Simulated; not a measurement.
# PrAg2Si2, a composed functional: a self-consistent calculation at fixed positions

Program: an electronic-structure code (development build), plane waves with its own PAW datasets. The cell matches entry 1509706 of the Crystallography Open Database, at 1.045 times its volume per atom.

## Input

Lengths are in Å, energies in eV and positions fractional. Keys for the starting density, mixing and convergence are left out.

```yaml
crystal:
  lattice:
    - [-2.14897202, 2.14897202, 5.41936745]
    - [2.14897202, -2.14897202, 5.41936745]
    - [2.14897202, 2.14897202, -5.41936745]
  atoms:
    - { symbol: Pr, position: [0.0, 0.0, 0.0] }
    - { symbol: Ag, position: [0.75, 0.25, 0.5] }
    - { symbol: Ag, position: [0.25, 0.75, 0.5] }
    - { symbol: Si, position: [0.378, 0.378, 0.0] }
    - { symbol: Si, position: [0.622, 0.622, 0.0] }
kpoints:
  mp_grid: { grid: [5, 5, 6], shift: [0.5, 0.5, 0.0] }
magnetization:
  spin_polarized: false
scf:
  occupations: { method: fermi_dirac }
  lower_state_search: "off"
hamiltonian:
  pseudopotentials: { kind: paw }
  xc: { exchange: b88, correlation: pbe }
basis:
  ecutwfc: 420
```

## Result

- Free energy: -23456.4600 eV per cell, -4691.2920 eV per atom (its zero depends on the PAW datasets)
- Energy extrapolated to zero smearing: -23456.2136 eV per cell
- Valence electrons: 59
- k-points at the start of the run: 48
- Spin: not polarised

Electrons near each atom are the smooth valence density's integral over a sphere (radii in Å: Pr 1.40, Ag 1.40, Si 1.40). The spheres may overlap, only waves up to 11 Å⁻¹ are summed, and the values aren't ionic charges.

| Atom | Electrons |
|---|---|
| Pr 1 | 10.35 |
| Ag 2 | 18.28 |
| Ag 3 | 18.28 |
| Si 4 | 3.35 |
| Si 5 | 3.35 |

Long-wave Fourier components of the smooth valence density, as its integral over the cell times exp(-iG·r), in electrons:

| h k l | d, Å | Re | Im |
|---|---|---|---|
| 1 1 -1 | 5.419 | -23.2 | 0.00 |
| 0 1 0 | 3.995 | 4.90 | 0.00 |
| 0 1 -1 | 3.995 | 4.90 | 0.00 |
| 1 0 0 | 3.995 | 4.90 | 0.00 |
| 1 0 -1 | 3.995 | 4.90 | 0.00 |
| 0 0 1 | 3.039 | -17.7 | 0.00 |
| 1 -1 0 | 3.039 | -17.7 | 0.00 |
| 1 2 -2 | 2.766 | 6.01 | 0.00 |
| 1 2 -1 | 2.766 | 6.01 | 0.00 |
| 2 1 -2 | 2.766 | 6.01 | 0.00 |
| 2 1 -1 | 2.766 | 6.01 | 0.00 |
| 2 2 -2 | 2.710 | 26.4 | 0.00 |
| 0 2 -1 | 2.651 | 27.4 | 0.00 |
| 1 1 0 | 2.651 | 27.4 | 0.00 |

This state isn't known to be the ground state.
